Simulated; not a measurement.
# InLu3N, PBE: a self-consistent calculation at fixed positions

Program: an electronic-structure code (development build), plane waves with its own PAW datasets. The cell is strained, with displaced atoms. It was generated, and needn't be a real material.

## Input

Lengths are in Å, energies in eV and positions fractional. Keys for the starting density, mixing and convergence are left out.

```yaml
crystal:
  lattice:
    - [4.79936, 0.02437, 0.002275]
    - [0.02437, 4.745245, -0.012764]
    - [0.002275, -0.012764, 4.765365]
  atoms:
    - { symbol: In, position: [0.998346, 0.000768, 0.020062] }
    - { symbol: Lu, position: [0.504468, 0.512, 0.008119] }
    - { symbol: Lu, position: [0.987782, 0.496031, 0.508274] }
    - { symbol: Lu, position: [0.522211, 0.987267, 0.491059] }
    - { symbol: "N", position: [0.498516, 0.487034, 0.488178] }
kpoints:
  mp_grid: { grid: [4, 4, 4], shift: [0.0, 0.0, 0.0] }
magnetization:
  spin_polarized: false
scf:
  occupations: { method: fermi_dirac }
  lower_state_search: "off"
hamiltonian:
  pseudopotentials: { kind: paw }
  xc: pbe
basis:
  ecutwfc: 420
```

## Result

- Free energy: -50183.7175 eV per cell, -10036.7435 eV per atom (its zero depends on the PAW datasets)
- Energy extrapolated to zero smearing: -50183.6856 eV per cell
- Valence electrons: 93
- k-points at the start of the run: 36
- Spin: not polarised

Electrons near each atom are the smooth valence density's integral over a sphere (radii in Å: In 1.40, Lu 1.40, N 1.02). The spheres may overlap, only waves up to 11 Å⁻¹ are summed, and the values aren't ionic charges.

| Atom | Electrons |
|---|---|
| In 1 | 11.53 |
| Lu 2 | 22.94 |
| Lu 3 | 22.92 |
| Lu 4 | 22.95 |
| N 5 | 4.85 |

Long-wave Fourier components of the smooth valence density, as its integral over the cell times exp(-iG·r), in electrons:

| h k l | d, Å | Re | Im |
|---|---|---|---|
| 1 0 0 | 4.799 | -14.9 | 5.23 |
| 0 0 1 | 4.765 | -15.1 | -2.79 |
| 0 1 0 | 4.745 | -15.0 | 2.35 |
| 1 1 0 | 3.392 | -6.15 | -2.28 |
| 1 0 1 | 3.383 | -6.23 | -1.18 |
| 1 0 -1 | 3.380 | -6.44 | -5.46 |
| 0 1 -1 | 3.372 | -6.27 | 2.44 |
| 1 -1 0 | 3.357 | -5.72 | 3.74 |
| 0 1 1 | 3.353 | -5.97 | -1.16 |
| 1 1 -1 | 2.767 | 52.3 | 0.62 |
| 1 1 1 | 2.759 | 52.4 | -3.13 |
| 1 -1 1 | 2.750 | 52.2 | -3.48 |
| 1 -1 -1 | 2.739 | 51.5 | 0.30 |
| 2 0 0 | 2.400 | 52.3 | -2.47 |

This state isn't known to be the ground state.
